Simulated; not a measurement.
# Tl3AsSe3, r2SCAN: a self-consistent calculation at fixed positions

Program: an electronic-structure code (development build), plane waves with its own PAW datasets. The cell is a known structure type with other elements put in, then strained and with its atoms displaced. It was generated, and needn't be a real material.

## Input

Lengths are in Å, energies in eV and positions fractional. Keys for the starting density, mixing and convergence are left out.

```yaml
crystal:
  lattice:
    - [6.155836, 0.038628, -0.02084]
    - [-1.646191, 6.151454, -0.06668]
    - [-1.715903, -2.39687, 5.620745]
  atoms:
    - { symbol: Tl, position: [0.000852, 0.989638, 0.583317] }
    - { symbol: Tl, position: [0.60007, 0.007518, 0.995159] }
    - { symbol: Tl, position: [0.993656, 0.607656, 0.99034] }
    - { symbol: As, position: [0.438505, 0.439468, 0.447206] }
    - { symbol: Se, position: [0.444735, 0.449976, 0.091072] }
    - { symbol: Se, position: [0.064693, 0.436415, 0.418859] }
    - { symbol: Se, position: [0.437441, 0.077518, 0.432092] }
kpoints:
  mp_grid: { grid: [3, 3, 3], shift: [0.5, 0.5, 0.5] }
magnetization:
  spin_polarized: false
scf:
  occupations: { method: fermi_dirac }
  lower_state_search: "off"
hamiltonian:
  pseudopotentials: { kind: paw }
  xc: r2scan
basis:
  ecutwfc: 500
```

## Result

- Free energy: -55677.0634 eV per cell, -7953.8662 eV per atom (its zero depends on the PAW datasets)
- Energy extrapolated to zero smearing: -55677.0623 eV per cell
- Valence electrons: 102
- k-points at the start of the run: 14
- Spin: not polarised

Electrons near each atom are the smooth valence density's integral over a sphere (radii in Å: Tl 1.40, As 1.40, Se 1.40). The spheres may overlap, only waves up to 11 Å⁻¹ are summed, and the values aren't ionic charges.

| Atom | Electrons |
|---|---|
| Tl 1 | 11.15 |
| Tl 2 | 11.18 |
| Tl 3 | 11.16 |
| As 4 | 14.34 |
| Se 5 | 15.07 |
| Se 6 | 15.10 |
| Se 7 | 15.09 |

Long-wave Fourier components of the smooth valence density, as the integral over the cell of the density times exp(-iG·r), in electrons:

| h k l | d, Å | Re | Im |
|---|---|---|---|
| 0 1 0 | 5.643 | -13.4 | -14.6 |
| 0 0 1 | 5.587 | -13.8 | -18.4 |
| 1 0 0 | 5.504 | -13.0 | -14.1 |
| 0 1 -1 | 5.133 | 3.44 | -0.27 |
| 1 0 -1 | 4.989 | 3.06 | 1.17 |
| 1 -1 0 | 4.953 | 2.17 | -1.91 |
| 1 1 -1 | 3.787 | -4.69 | 0.96 |
| 1 -1 1 | 3.722 | -5.12 | 1.49 |
| 1 -1 -1 | 3.690 | -7.31 | 0.07 |
| 1 1 0 | 3.370 | -11.1 | 25.5 |
| 0 1 1 | 3.353 | -13.2 | 27.5 |
| 1 0 1 | 3.335 | -12.4 | 25.7 |
| 0 2 -1 | 3.062 | -15.2 | 1.78 |
| 0 1 -2 | 3.035 | -12.2 | -2.02 |

This state isn't known to be the ground state.
